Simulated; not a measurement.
# Ge4S4, LDA: a self-consistent calculation at fixed positions

Program: an electronic-structure code (development build), plane waves with its own PAW datasets. The cell is a crystal's, with a point defect. It was generated, and needn't be a real material.

## Input

Lengths are in Å, energies in eV and positions fractional. Keys for the starting density, mixing and convergence are left out.

```yaml
crystal:
  lattice:
    - [4.43151, -0.00437, -0.014777]
    - [-0.01061, 10.765377, 0.027722]
    - [-0.012543, 0.009692, 3.746219]
  atoms:
    - { symbol: Ge, position: [0.09976, 0.117788, 0.229729] }
    - { symbol: Ge, position: [0.902608, 0.883045, 0.742751] }
    - { symbol: S, position: [0.5983, 0.38071, 0.741834] }
    - { symbol: Ge, position: [0.384915, 0.631596, 0.255569] }
    - { symbol: S, position: [0.508726, 0.852309, 0.256788] }
    - { symbol: S, position: [0.504066, 0.142645, 0.759165] }
    - { symbol: S, position: [0.007892, 0.647312, 0.772436] }
    - { symbol: Ge, position: [0.993755, 0.353482, 0.249484] }
kpoints:
  mp_grid: { grid: [4, 2, 5], shift: [0.5, 0.0, 0.0] }
magnetization:
  spin_polarized: false
scf:
  occupations: { method: fermi_dirac }
  lower_state_search: "off"
hamiltonian:
  pseudopotentials: { kind: paw }
  xc: lda
basis:
  ecutwfc: 420
```

## Result

- Free energy: -20340.7612 eV per cell, -2542.5952 eV per atom (its zero depends on the PAW datasets)
- Energy extrapolated to zero smearing: -20340.7212 eV per cell
- Valence electrons: 80
- k-points at the start of the run: 20
- Spin: not polarised

Electrons near each atom are the smooth valence density's integral over a sphere (radii in Å: Ge 1.40, S 1.32). The spheres may overlap, only waves up to 11 Å⁻¹ are summed, and the values aren't ionic charges.

| Atom | Electrons |
|---|---|
| Ge 1 | 12.63 |
| Ge 2 | 12.53 |
| S 3 | 5.06 |
| Ge 4 | 12.63 |
| S 5 | 5.21 |
| S 6 | 5.08 |
| S 7 | 5.20 |
| Ge 8 | 12.61 |

Long-wave Fourier components of the smooth valence density, as its integral over the cell times exp(-iG·r), in electrons:

| h k l | d, Å | Re | Im |
|---|---|---|---|
| 0 1 0 | 10.765 | 2.04 | -0.07 |
| 0 2 0 | 5.383 | -5.09 | -0.35 |
| 1 0 0 | 4.431 | 14.1 | -4.80 |
| 1 -1 0 | 4.101 | 8.96 | 13.1 |
| 1 1 0 | 4.095 | 6.23 | -6.59 |
| 0 0 1 | 3.746 | 0.90 | -14.5 |
| 0 3 0 | 3.588 | 4.54 | 0.99 |
| 0 1 1 | 3.544 | -9.12 | 7.90 |
| 0 1 -1 | 3.532 | 10.6 | -10.5 |
| 1 -2 0 | 3.424 | 21.0 | -11.5 |
| 1 2 0 | 3.418 | -21.0 | 12.6 |
| 0 2 1 | 3.082 | -14.5 | 1.07 |
| 0 2 -1 | 3.067 | 14.4 | -5.18 |
| 1 0 -1 | 2.870 | 19.1 | 0.89 |

This state isn't known to be the ground state.
